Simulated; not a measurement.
# Tl2Sn2, PBE: a self-consistent calculation at fixed positions

Program: an electronic-structure code (development build), plane waves with its own PAW datasets. The cell is strained, with displaced atoms. It was generated, and needn't be a real material.

## Input

Lengths are in Å, energies in eV and positions fractional. Keys for the starting density, mixing and convergence are left out.

```yaml
crystal:
  lattice:
    - [5.252578, -0.034819, -0.042856]
    - [-0.034819, 5.073948, -0.017439]
    - [-0.036678, -0.014925, 4.34102]
  atoms:
    - { symbol: Tl, position: [0.526596, 0.462121, 0.010324] }
    - { symbol: Sn, position: [0.01822, 0.479099, 0.519407] }
    - { symbol: Sn, position: [0.49837, 0.977529, 0.500895] }
    - { symbol: Tl, position: [0.011847, 0.98257, 0.019315] }
kpoints:
  mp_grid: { grid: [4, 4, 4], shift: [0.5, 0.0, 0.5] }
magnetization:
  spin_polarized: false
scf:
  occupations: { method: fermi_dirac }
  lower_state_search: "off"
hamiltonian:
  pseudopotentials: { kind: paw }
  xc: pbe
basis:
  ecutwfc: 420
```

## Result

- Free energy: -34936.4104 eV per cell, -8734.1026 eV per atom (its zero depends on the PAW datasets)
- Energy extrapolated to zero smearing: -34936.3624 eV per cell
- Valence electrons: 54
- k-points at the start of the run: 32
- Spin: not polarised

Electrons near each atom are the smooth valence density's integral over a sphere (radii in Å: Tl 1.40, Sn 1.40). The spheres may overlap, only waves up to 11 Å⁻¹ are summed, and the values aren't ionic charges.

| Atom | Electrons |
|---|---|
| Tl 1 | 11.26 |
| Sn 2 | 12.07 |
| Sn 3 | 12.08 |
| Tl 4 | 11.26 |

Long-wave Fourier components of the smooth valence density, as its integral over the cell times exp(-iG·r), in electrons:

| h k l | d, Å | Re | Im |
|---|---|---|---|
| 1 0 0 | 5.252 | 0.04 | -0.47 |
| 0 1 0 | 5.074 | 0.21 | -1.17 |
| 0 0 1 | 4.340 | -2.18 | -0.41 |
| 1 -1 0 | 3.674 | -2.69 | -1.27 |
| 1 1 0 | 3.624 | -2.16 | -0.70 |
| 1 0 -1 | 3.373 | 0.03 | 1.23 |
| 1 0 1 | 3.319 | 0.30 | 2.37 |
| 0 1 -1 | 3.310 | -0.04 | 0.38 |
| 0 1 1 | 3.287 | 0.19 | -2.48 |
| 1 -1 -1 | 2.813 | 27.6 | -4.44 |
| 1 1 -1 | 2.805 | 27.7 | 4.11 |
| 1 -1 1 | 2.795 | 26.3 | -8.55 |
| 1 1 1 | 2.760 | 27.4 | -0.20 |
| 2 0 0 | 2.626 | 25.5 | -4.29 |

This state isn't known to be the ground state.
